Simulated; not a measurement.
# O4Tl4F4V4, PBE +U: a self-consistent calculation at fixed positions

Program: an electronic-structure code (development build), plane waves with its own PAW datasets. The cell is a known structure type with other elements put in, at an estimated volume. It was generated, and needn't be a real material.

## Input

Lengths are in Å, energies in eV and positions fractional. Keys for the starting density, mixing and convergence are left out.

```yaml
crystal:
  lattice:
    - [2.49686899, 2.49686899, 0.0]
    - [2.49686899, -2.49686899, 0.0]
    - [0.0, 0.0, -25.32272621]
  atoms:
    - { symbol: O, position: [0.25, 0.25, 0.0] }
    - { symbol: O, position: [0.25, 0.25, 0.5] }
    - { symbol: O, position: [0.75, 0.75, 0.0] }
    - { symbol: O, position: [0.75, 0.75, 0.5] }
    - { symbol: Tl, position: [0.25, 0.75, 0.45255] }
    - { symbol: Tl, position: [0.25, 0.75, 0.95255] }
    - { symbol: Tl, position: [0.75, 0.25, 0.04745] }
    - { symbol: Tl, position: [0.75, 0.25, 0.54745] }
    - { symbol: F, position: [0.25, 0.25, 0.25] }
    - { symbol: F, position: [0.25, 0.25, 0.75] }
    - { symbol: F, position: [0.75, 0.75, 0.25] }
    - { symbol: F, position: [0.75, 0.75, 0.75] }
    - { symbol: V, position: [0.25, 0.75, 0.2997], spin: 2.0 }
    - { symbol: V, position: [0.25, 0.75, 0.7997], spin: -2.0 }
    - { symbol: V, position: [0.75, 0.25, 0.2003], spin: 2.0 }
    - { symbol: V, position: [0.75, 0.25, 0.7003], spin: -2.0 }
kpoints:
  mp_grid: { grid: [5, 5, 1], shift: [0.0, 0.0, 0.0] }
magnetization:
  spin_polarized: true
scf:
  occupations: { method: fermi_dirac, width: 0.0331 }
hamiltonian:
  pseudopotentials: { kind: paw }
  xc: pbe
  hubbard:
    projectors: all-electron-ortho-atomic
    sites: [{ species: V, l: d, u_eff: 6.04 }]
basis:
  ecutwfc: 420
```

## Result

- Free energy: -62905.6257 eV per cell, -3931.6016 eV per atom (its zero depends on the PAW datasets)
- Energy extrapolated to zero smearing: -62905.6172 eV per cell
- Valence electrons: 156
- k-points at the start of the run: 13 (the crystal's symmetry wasn't imposed)
- Spin: collinear
- Total spin moment of the cell: about 0.0 μB

Electrons near each atom are the smooth valence density's integral over a sphere (radii in Å: O 0.95, Tl 1.40, F 0.96, V 1.40). The spheres may overlap, only waves up to 11 Å⁻¹ are summed, and the values aren't ionic charges. The spin moments are the program's own, from other spheres that don't overlap.

| Atom | Electrons | Spin moment, μB |
|---|---|---|
| O 1 | 5.76 | 0.00 |
| O 2 | 5.76 | 0.00 |
| O 3 | 5.76 | 0.00 |
| O 4 | 5.76 | 0.00 |
| Tl 5 | 11.54 | -0.01 |
| Tl 6 | 11.54 | 0.01 |
| Tl 7 | 11.54 | -0.01 |
| Tl 8 | 11.54 | 0.01 |
| F 9 | 6.79 | 0.04 |
| F 10 | 6.79 | -0.03 |
| F 11 | 6.79 | 0.04 |
| F 12 | 6.80 | -0.05 |
| V 13 | 11.68 | 2.37 |
| V 14 | 11.68 | -2.37 |
| V 15 | 11.68 | 2.37 |
| V 16 | 11.68 | -2.37 |

Long-wave Fourier components of the smooth valence density, as its integral over the cell times exp(-iG·r), in electrons:

| h k l | d, Å | Re | Im |
|---|---|---|---|
| 0 0 2 | 12.661 | -3.19 | 0.00 |
| 0 0 4 | 6.331 | 79.3 | 0.00 |
| 0 0 6 | 4.221 | -0.23 | 0.00 |
| 0 1 0 | 3.531 | 0.01 | 0.02 |
| 1 0 0 | 3.531 | 0.01 | 0.02 |
| 0 1 1 | 3.497 | -0.01 | 0.02 |
| 0 1 -1 | 3.497 | 0.02 | 0.00 |
| 1 0 1 | 3.497 | -0.01 | 0.02 |
| 1 0 -1 | 3.497 | 0.02 | 0.00 |
| 0 1 2 | 3.401 | -38.6 | -0.04 |
| 0 1 -2 | 3.401 | 38.6 | 0.01 |
| 1 0 2 | 3.401 | 38.6 | -0.01 |
| 1 0 -2 | 3.401 | -38.6 | -0.02 |
| 0 1 -3 | 3.258 | -0.02 | -0.01 |

This state isn't known to be the ground state.
